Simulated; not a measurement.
# Zn8Sb8, a composed functional: a self-consistent calculation at fixed positions

Program: an electronic-structure code (development build), plane waves with its own PAW datasets. The cell matches entry 9008882 of the Crystallography Open Database, at 1.005 times its volume per atom.

## Input

Lengths are in Å, energies in eV and positions fractional. Keys for the starting density, mixing and convergence are left out.

```yaml
crystal:
  lattice:
    - [6.22868659, 0.0, 0.0]
    - [0.0, 7.75430409, 0.0]
    - [0.0, 0.0, 8.12894687]
  atoms:
    - { symbol: Zn, position: [0.4539, 0.1115, 0.8673] }
    - { symbol: Zn, position: [0.0461, 0.8885, 0.3673] }
    - { symbol: Zn, position: [0.9539, 0.3885, 0.1327] }
    - { symbol: Zn, position: [0.5461, 0.6115, 0.6327] }
    - { symbol: Zn, position: [0.5461, 0.8885, 0.1327] }
    - { symbol: Zn, position: [0.9539, 0.1115, 0.6327] }
    - { symbol: Zn, position: [0.0461, 0.6115, 0.8673] }
    - { symbol: Zn, position: [0.4539, 0.3885, 0.3673] }
    - { symbol: Sb, position: [0.142, 0.0841, 0.1083] }
    - { symbol: Sb, position: [0.358, 0.9159, 0.6083] }
    - { symbol: Sb, position: [0.642, 0.4159, 0.8917] }
    - { symbol: Sb, position: [0.858, 0.5841, 0.3917] }
    - { symbol: Sb, position: [0.858, 0.9159, 0.8917] }
    - { symbol: Sb, position: [0.642, 0.0841, 0.3917] }
    - { symbol: Sb, position: [0.358, 0.5841, 0.1083] }
    - { symbol: Sb, position: [0.142, 0.4159, 0.6083] }
kpoints:
  mp_grid: { grid: [3, 3, 3], shift: [0.5, 0.0, 0.5] }
magnetization:
  spin_polarized: false
scf:
  occupations: { method: fermi_dirac }
  lower_state_search: "off"
hamiltonian:
  pseudopotentials: { kind: paw }
  xc: { exchange: r2scan, correlation: pbe }
basis:
  ecutwfc: 500
```

## Result

- Free energy: -78591.4406 eV per cell, -4911.9650 eV per atom (its zero depends on the PAW datasets)
- Energy extrapolated to zero smearing: -78591.4399 eV per cell
- Valence electrons: 216
- k-points at the start of the run: 8
- Spin: not polarised

Electrons near each atom are the smooth valence density's integral over a sphere (radii in Å: Zn 1.40, Sb 1.40). The spheres may overlap, only waves up to 11 Å⁻¹ are summed, and the values aren't ionic charges.

| Atom | Electrons |
|---|---|
| Zn 1 | 11.17 |
| Zn 2 | 11.17 |
| Zn 3 | 11.17 |
| Zn 4 | 11.17 |
| Zn 5 | 11.17 |
| Zn 6 | 11.17 |
| Zn 7 | 11.17 |
| Zn 8 | 11.17 |
| Sb 9 | 13.17 |
| Sb 10 | 13.17 |
| Sb 11 | 13.17 |
| Sb 12 | 13.17 |
| Sb 13 | 13.17 |
| Sb 14 | 13.17 |
| Sb 15 | 13.17 |
| Sb 16 | 13.17 |

Long-wave Fourier components of the smooth valence density, as its integral over the cell times exp(-iG·r), in electrons:

| h k l | d, Å | Re | Im |
|---|---|---|---|
| 1 1 1 | 4.169 | -1.05 | 0.00 |
| 1 1 -1 | 4.169 | -1.05 | 0.00 |
| 1 -1 1 | 4.169 | -1.05 | 0.00 |
| 1 -1 -1 | 4.169 | -1.05 | 0.00 |
| 0 0 2 | 4.064 | 10.8 | 0.00 |
| 0 2 0 | 3.877 | 54.8 | 0.00 |
| 0 2 1 | 3.499 | 9.42 | 0.00 |
| 0 2 -1 | 3.499 | -9.42 | 0.00 |
| 1 0 2 | 3.404 | -39.3 | 0.00 |
| 1 0 -2 | 3.404 | 39.3 | 0.00 |
| 1 1 2 | 3.117 | -65.0 | 0.00 |
| 1 1 -2 | 3.117 | 65.0 | 0.00 |
| 1 -1 2 | 3.117 | 65.0 | 0.00 |
| 1 -1 -2 | 3.117 | -65.0 | 0.00 |

This state isn't known to be the ground state.
